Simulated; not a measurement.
# F6KVCs2, LDA: a self-consistent calculation at fixed positions

Program: an electronic-structure code (development build), plane waves with its own PAW datasets. The cell is strained, with displaced atoms. It was generated, and needn't be a real material.

## Input

Lengths are in Å, energies in eV and positions fractional. Keys for the starting density, mixing and convergence are left out.

```yaml
crystal:
  lattice:
    - [-0.012156, 4.651119, 4.673567]
    - [4.592179, -0.021869, 4.68328]
    - [4.574697, 4.64335, -0.004386]
  atoms:
    - { symbol: F, position: [0.775477, 0.217374, 0.194148] }
    - { symbol: F, position: [0.226968, 0.780767, 0.216761] }
    - { symbol: F, position: [0.220962, 0.781402, 0.774379] }
    - { symbol: F, position: [0.786957, 0.214074, 0.777315] }
    - { symbol: F, position: [0.228487, 0.215142, 0.772181] }
    - { symbol: F, position: [0.776077, 0.79481, 0.232478] }
    - { symbol: K, position: [0.519287, 0.474521, 0.473295] }
    - { symbol: V, position: [0.995633, 0.972015, 0.008493], spin: 2.0 }
    - { symbol: Cs, position: [0.282598, 0.213394, 0.268701] }
    - { symbol: Cs, position: [0.748276, 0.774986, 0.746177] }
kpoints:
  mp_grid: { grid: [4, 4, 4], shift: [0.0, 0.5, 0.0] }
magnetization:
  spin_polarized: true
scf:
  occupations: { method: gaussian, width: 0.1558 }
hamiltonian:
  pseudopotentials: { kind: paw }
  xc: lda
basis:
  ecutwfc: 420
```

## Result

- Free energy: -20140.4333 eV per cell, -2014.0433 eV per atom (its zero depends on the PAW datasets)
- Energy extrapolated to zero smearing: -20140.3766 eV per cell
- Valence electrons: 82
- k-points at the start of the run: 32
- Spin: collinear
- Total spin moment of the cell: about 2.0 μB

Electrons near each atom are the smooth valence density's integral over a sphere (radii in Å: F 0.96, K 1.40, V 1.40, Cs 1.40). The spheres may overlap, only waves up to 11 Å⁻¹ are summed, and the values aren't ionic charges. The spin moments are the program's own, from other spheres that don't overlap.

| Atom | Electrons | Spin moment, μB |
|---|---|---|
| F 1 | 6.67 | 0.00 |
| F 2 | 6.65 | 0.01 |
| F 3 | 6.66 | 0.01 |
| F 4 | 6.65 | 0.01 |
| F 5 | 6.63 | 0.00 |
| F 6 | 6.69 | 0.02 |
| K 7 | 7.87 | 0.00 |
| V 8 | 12.55 | 1.46 |
| Cs 9 | 6.67 | 0.00 |
| Cs 10 | 6.66 | 0.00 |

Long-wave Fourier components of the smooth valence density, as its integral over the cell times exp(-iG·r), in electrons:

| h k l | d, Å | Re | Im |
|---|---|---|---|
| 0 1 0 | 5.379 | 14.6 | 0.67 |
| 1 0 0 | 5.365 | 9.05 | 1.10 |
| 0 0 1 | 5.352 | 10.3 | -1.29 |
| 1 1 1 | 5.346 | 12.9 | 0.26 |
| 1 1 0 | 4.681 | 19.8 | 3.37 |
| 1 0 1 | 4.658 | 20.0 | 2.94 |
| 0 1 1 | 4.589 | 19.9 | 2.18 |
| 0 1 -1 | 3.307 | 10.9 | 1.62 |
| 2 1 1 | 3.297 | 11.0 | 3.35 |
| 1 -1 0 | 3.280 | 10.6 | -2.94 |
| 1 2 1 | 3.279 | 11.6 | 4.03 |
| 1 0 -1 | 3.275 | 10.8 | -1.01 |
| 1 1 2 | 3.259 | 11.4 | -1.30 |
| 1 2 0 | 2.821 | -0.39 | 2.57 |

This state isn't known to be the ground state.
